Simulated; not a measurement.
# LuPt3, a composed functional: a self-consistent calculation at fixed positions

Program: an electronic-structure code (development build), plane waves with its own PAW datasets. The cell is a known structure type with other elements put in, then strained and with its atoms displaced. It was generated, and needn't be a real material.

## Input

Lengths are in Å, energies in eV and positions fractional. Keys for the starting density, mixing and convergence are left out.

```yaml
crystal:
  lattice:
    - [3.94398, -0.007421, 0.008332]
    - [-0.007421, 3.985571, 0.001851]
    - [0.008332, 0.001851, 4.057636]
  atoms:
    - { symbol: Lu, position: [0.94549, 0.981994, 0.975359] }
    - { symbol: Pt, position: [0.044186, 0.452957, 0.483541] }
    - { symbol: Pt, position: [0.523573, 0.941739, 0.492792] }
    - { symbol: Pt, position: [0.452337, 0.589858, 0.052961] }
kpoints:
  mp_grid: { grid: [5, 5, 5], shift: [0.5, 0.5, 0.0] }
magnetization:
  spin_polarized: false
scf:
  occupations: { method: fermi_dirac }
  lower_state_search: "off"
hamiltonian:
  pseudopotentials: { kind: paw }
  xc: { exchange: r2scan, correlation: pbesol }
basis:
  ecutwfc: 500
```

## Result

- Free energy: -52408.0300 eV per cell, -13102.0075 eV per atom (its zero depends on the PAW datasets)
- Energy extrapolated to zero smearing: -52407.9904 eV per cell
- Valence electrons: 79
- k-points at the start of the run: 63
- Spin: not polarised

Electrons near each atom are the smooth valence density's integral over a sphere (radii in Å: Lu 1.40, Pt 1.40). The spheres may overlap, only waves up to 11 Å⁻¹ are summed, and the values aren't ionic charges.

| Atom | Electrons |
|---|---|
| Lu 1 | 23.43 |
| Pt 2 | 17.29 |
| Pt 3 | 17.50 |
| Pt 4 | 17.64 |

Long-wave Fourier components of the smooth valence density, as its integral over the cell times exp(-iG·r), in electrons:

| h k l | d, Å | Re | Im |
|---|---|---|---|
| 0 0 1 | 4.058 | 5.50 | -3.33 |
| 0 1 0 | 3.986 | 8.06 | 10.3 |
| 1 0 0 | 3.944 | 5.50 | 1.05 |
| 0 1 1 | 2.845 | 9.68 | 12.5 |
| 0 1 -1 | 2.842 | 6.94 | 0.50 |
| 1 0 1 | 2.834 | 4.38 | 8.98 |
| 1 0 -1 | 2.822 | 8.52 | -1.16 |
| 1 -1 0 | 2.809 | 5.25 | 22.2 |
| 1 1 0 | 2.798 | 4.51 | 2.21 |
| 1 -1 1 | 2.312 | 34.6 | 2.19 |
| 1 1 1 | 2.307 | 34.1 | 6.70 |
| 1 -1 -1 | 2.307 | 30.2 | -0.77 |
| 1 1 -1 | 2.300 | 37.5 | 5.42 |
| 0 0 2 | 2.029 | 30.3 | 1.71 |

This state isn't known to be the ground state.
